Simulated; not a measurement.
# BaCoB2O6, LDA: a self-consistent calculation at fixed positions

Program: an electronic-structure code (development build), plane waves with its own PAW datasets. The cell is a known structure type with other elements put in, at an estimated volume. It was generated, and needn't be a real material.

## Input

Lengths are in Å, energies in eV and positions fractional. Keys for the starting density, mixing and convergence are left out.

```yaml
crystal:
  lattice:
    - [2.52082042, 4.36618882, 0.0]
    - [-2.52082042, 4.36618882, 0.0]
    - [-2.52082042, 1.45539255, 5.48446709]
  atoms:
    - { symbol: Ba, position: [0.0, 0.0, 0.0] }
    - { symbol: Co, position: [0.5, 0.0, 0.5] }
    - { symbol: B, position: [0.7658, 0.4684, 0.2974] }
    - { symbol: B, position: [0.2342, 0.5316, 0.7026] }
    - { symbol: O, position: [0.0767, 0.2869, 0.2905] }
    - { symbol: O, position: [0.6364, 0.7862, 0.2905] }
    - { symbol: O, position: [0.5774, 0.3459, 0.2905] }
    - { symbol: O, position: [0.9233, 0.7131, 0.7095] }
    - { symbol: O, position: [0.3636, 0.2138, 0.7095] }
    - { symbol: O, position: [0.4226, 0.6541, 0.7095] }
kpoints:
  mp_grid: { grid: [4, 5, 4], shift: [0.5, 0.5, 0.0] }
magnetization:
  spin_polarized: false
scf:
  occupations: { method: fermi_dirac }
  lower_state_search: "off"
hamiltonian:
  pseudopotentials: { kind: paw }
  xc: lda
basis:
  ecutwfc: 420
```

## Result

- Free energy: -14478.7714 eV per cell, -1447.8771 eV per atom (its zero depends on the PAW datasets)
- Energy extrapolated to zero smearing: -14478.6765 eV per cell
- Valence electrons: 69
- k-points at the start of the run: 40
- Spin: not polarised

Electrons near each atom are the smooth valence density's integral over a sphere (radii in Å: Ba 1.40, Co 1.39, B 1.15, O 0.95). The spheres may overlap, only waves up to 11 Å⁻¹ are summed, and the values aren't ionic charges.

| Atom | Electrons |
|---|---|
| Ba 1 | 7.28 |
| Co 2 | 17.46 |
| B 3 | 5.30 |
| B 4 | 5.30 |
| O 5 | 5.79 |
| O 6 | 5.79 |
| O 7 | 5.79 |
| O 8 | 5.79 |
| O 9 | 5.79 |
| O 10 | 5.79 |

Long-wave Fourier components of the smooth valence density, as its integral over the cell times exp(-iG·r), in electrons:

| h k l | d, Å | Re | Im |
|---|---|---|---|
| 0 0 1 | 5.484 | -17.9 | 0.00 |
| 0 1 1 | 4.220 | -15.1 | 0.00 |
| 1 0 0 | 4.220 | -15.1 | 0.00 |
| 1 1 0 | 4.220 | -15.1 | 0.00 |
| 0 1 0 | 3.857 | 9.74 | 0.00 |
| 1 0 -1 | 3.857 | 9.74 | 0.00 |
| 1 1 1 | 3.857 | 9.74 | 0.00 |
| 0 1 2 | 2.994 | 25.9 | 0.00 |
| 1 0 1 | 2.994 | 25.9 | 0.00 |
| 1 1 -1 | 2.994 | 25.9 | 0.00 |
| 0 0 2 | 2.742 | -9.17 | 0.00 |
| 0 1 -1 | 2.628 | -0.26 | 0.00 |
| 1 0 -2 | 2.628 | -0.26 | 0.00 |
| 1 1 2 | 2.628 | -0.26 | 0.00 |

This state isn't known to be the ground state.
